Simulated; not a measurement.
# NaBr6YCs2, PBE: a self-consistent calculation at fixed positions

Program: an electronic-structure code (development build), plane waves with its own PAW datasets. The cell is strained, with displaced atoms. It was generated, and needn't be a real material.

## Input

Lengths are in Å, energies in eV and positions fractional. Keys for the starting density, mixing and convergence are left out.

```yaml
crystal:
  lattice:
    - [0.282911, 5.488237, 5.493874]
    - [5.620394, -0.013837, 5.790622]
    - [5.557127, 5.721718, 0.049431]
  atoms:
    - { symbol: Na, position: [0.463512, 0.544987, 0.516361] }
    - { symbol: Br, position: [0.73812, 0.199167, 0.294967] }
    - { symbol: Br, position: [0.291161, 0.728965, 0.247592] }
    - { symbol: Br, position: [0.269056, 0.738716, 0.772828] }
    - { symbol: Br, position: [0.712108, 0.225976, 0.77016] }
    - { symbol: Br, position: [0.274671, 0.210225, 0.764024] }
    - { symbol: Br, position: [0.738574, 0.845947, 0.197253] }
    - { symbol: "Y", position: [0.012135, 0.016903, 0.980596] }
    - { symbol: Cs, position: [0.217411, 0.288366, 0.283025] }
    - { symbol: Cs, position: [0.745902, 0.753411, 0.792396] }
kpoints:
  mp_grid: { grid: [3, 3, 3], shift: [0.0, 0.0, 0.5] }
magnetization:
  spin_polarized: false
scf:
  occupations: { method: fermi_dirac }
  lower_state_search: "off"
hamiltonian:
  pseudopotentials: { kind: paw }
  xc: pbe
basis:
  ecutwfc: 420
```

## Result

- Free energy: -33392.5228 eV per cell, -3339.2523 eV per atom (its zero depends on the PAW datasets)
- Energy extrapolated to zero smearing: -33392.5228 eV per cell
- Valence electrons: 80
- k-points at the start of the run: 14
- Spin: not polarised

Electrons near each atom are the smooth valence density's integral over a sphere (radii in Å: Na 1.40, Br 1.40, Y 1.40, Cs 1.40). The spheres may overlap, only waves up to 11 Å⁻¹ are summed, and the values aren't ionic charges.

| Atom | Electrons |
|---|---|
| Na 1 | 8.41 |
| Br 2 | 6.13 |
| Br 3 | 6.13 |
| Br 4 | 6.19 |
| Br 5 | 6.12 |
| Br 6 | 6.18 |
| Br 7 | 6.22 |
| Y 8 | 8.98 |
| Cs 9 | 6.68 |
| Cs 10 | 6.69 |

Long-wave Fourier components of the smooth valence density, as its integral over the cell times exp(-iG·r), in electrons:

| h k l | d, Å | Re | Im |
|---|---|---|---|
| 0 1 0 | 6.553 | 5.97 | 0.99 |
| 1 1 1 | 6.540 | 1.54 | 0.38 |
| 0 0 1 | 6.454 | 3.58 | 2.15 |
| 1 0 0 | 6.103 | -3.28 | -2.18 |
| 1 1 0 | 5.605 | 14.7 | 3.83 |
| 1 0 1 | 5.604 | 14.2 | 1.89 |
| 0 1 1 | 5.436 | 14.7 | 2.13 |
| 0 1 -1 | 4.057 | 15.8 | 1.88 |
| 1 2 1 | 4.033 | 14.9 | -5.20 |
| 1 1 2 | 3.986 | 13.6 | -3.60 |
| 2 1 1 | 3.875 | 14.8 | -1.45 |
| 1 -1 0 | 3.823 | 12.3 | 9.87 |
| 1 0 -1 | 3.783 | 13.1 | 4.23 |
| 1 2 0 | 3.463 | -0.33 | 3.75 |

This state isn't known to be the ground state.
